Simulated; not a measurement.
# GeI2Lu2In6, a composed functional: a self-consistent calculation at fixed positions

Program: an electronic-structure code (development build), plane waves with its own PAW datasets. The cell is a stack of two films. It was generated, and needn't be a real material.

## Input

Lengths are in Å, energies in eV and positions fractional. Keys for the starting density, mixing and convergence are left out.

```yaml
crystal:
  lattice:
    - [4.212157, 0.005525, -0.004772]
    - [-0.99661, 3.948448, 0.001285]
    - [-0.01846, 0.000621, 16.290749]
  atoms:
    - { symbol: Ge, position: [0.420824, 0.734019, 0.177024] }
    - { symbol: I, position: [0.053068, 0.029995, 0.266388] }
    - { symbol: I, position: [0.647622, 0.367844, 0.069767] }
    - { symbol: Lu, position: [0.182161, 0.687158, 0.430762] }
    - { symbol: Lu, position: [0.210778, 0.673348, 0.765154] }
    - { symbol: In, position: [0.748912, 0.153874, 0.437753] }
    - { symbol: In, position: [0.757967, 0.138585, 0.744963] }
    - { symbol: In, position: [0.24333, 0.168456, 0.586465] }
    - { symbol: In, position: [0.158033, 0.164441, 0.919681] }
    - { symbol: In, position: [0.678658, 0.667915, 0.603042] }
    - { symbol: In, position: [0.744415, 0.700537, 0.917521] }
kpoints:
  mp_grid: { grid: [5, 5, 2], shift: [0.5, 0.0, 0.0] }
magnetization:
  spin_polarized: false
scf:
  occupations: { method: methfessel_paxton, width: 0.136 }
  lower_state_search: "off"
hamiltonian:
  pseudopotentials: { kind: paw }
  xc:
    exchange: { pbe: { weight: 1.0, kappa: 0.655, mu: 0.1406 } }
    correlation: { pbe: { weight: 1.0, beta: 0.0524 } }
basis:
  ecutwfc: 420
```

## Result

- Free energy: -81613.3610 eV per cell, -7419.3965 eV per atom (its zero depends on the PAW datasets)
- Energy extrapolated to zero smearing: -81613.3621 eV per cell
- Valence electrons: 176
- k-points at the start of the run: 26
- Spin: not polarised

Electrons near each atom are the smooth valence density's integral over a sphere (radii in Å: Ge 1.40, I 1.40, Lu 1.40, In 1.40). The spheres may overlap, only waves up to 11 Å⁻¹ are summed, and the values aren't ionic charges.

| Atom | Electrons |
|---|---|
| Ge 1 | 12.73 |
| I 2 | 15.12 |
| I 3 | 15.16 |
| Lu 4 | 23.09 |
| Lu 5 | 23.10 |
| In 6 | 11.83 |
| In 7 | 11.82 |
| In 8 | 11.73 |
| In 9 | 11.80 |
| In 10 | 11.73 |
| In 11 | 11.84 |

Long-wave Fourier components of the smooth valence density, as its integral over the cell times exp(-iG·r), in electrons:

| h k l | d, Å | Re | Im |
|---|---|---|---|
| 0 0 1 | 16.291 | -11.5 | 12.7 |
| 0 0 2 | 8.145 | -3.46 | 9.12 |
| 0 0 3 | 5.430 | -13.9 | -18.3 |
| 1 0 0 | 4.085 | 9.15 | -17.3 |
| 0 0 4 | 4.073 | 8.94 | 20.4 |
| 1 0 -1 | 3.965 | -12.1 | 12.8 |
| 1 0 1 | 3.961 | -11.8 | 17.2 |
| 0 1 0 | 3.950 | -0.84 | 21.2 |
| 0 1 1 | 3.839 | -9.69 | -18.1 |
| 0 1 -1 | 3.838 | -3.66 | -0.51 |
| 1 0 -2 | 3.655 | -21.4 | -13.2 |
| 1 0 2 | 3.649 | 5.42 | 44.8 |
| 0 1 2 | 3.554 | -21.4 | -7.53 |
| 0 1 -2 | 3.554 | -1.90 | -21.4 |

This state isn't known to be the ground state.
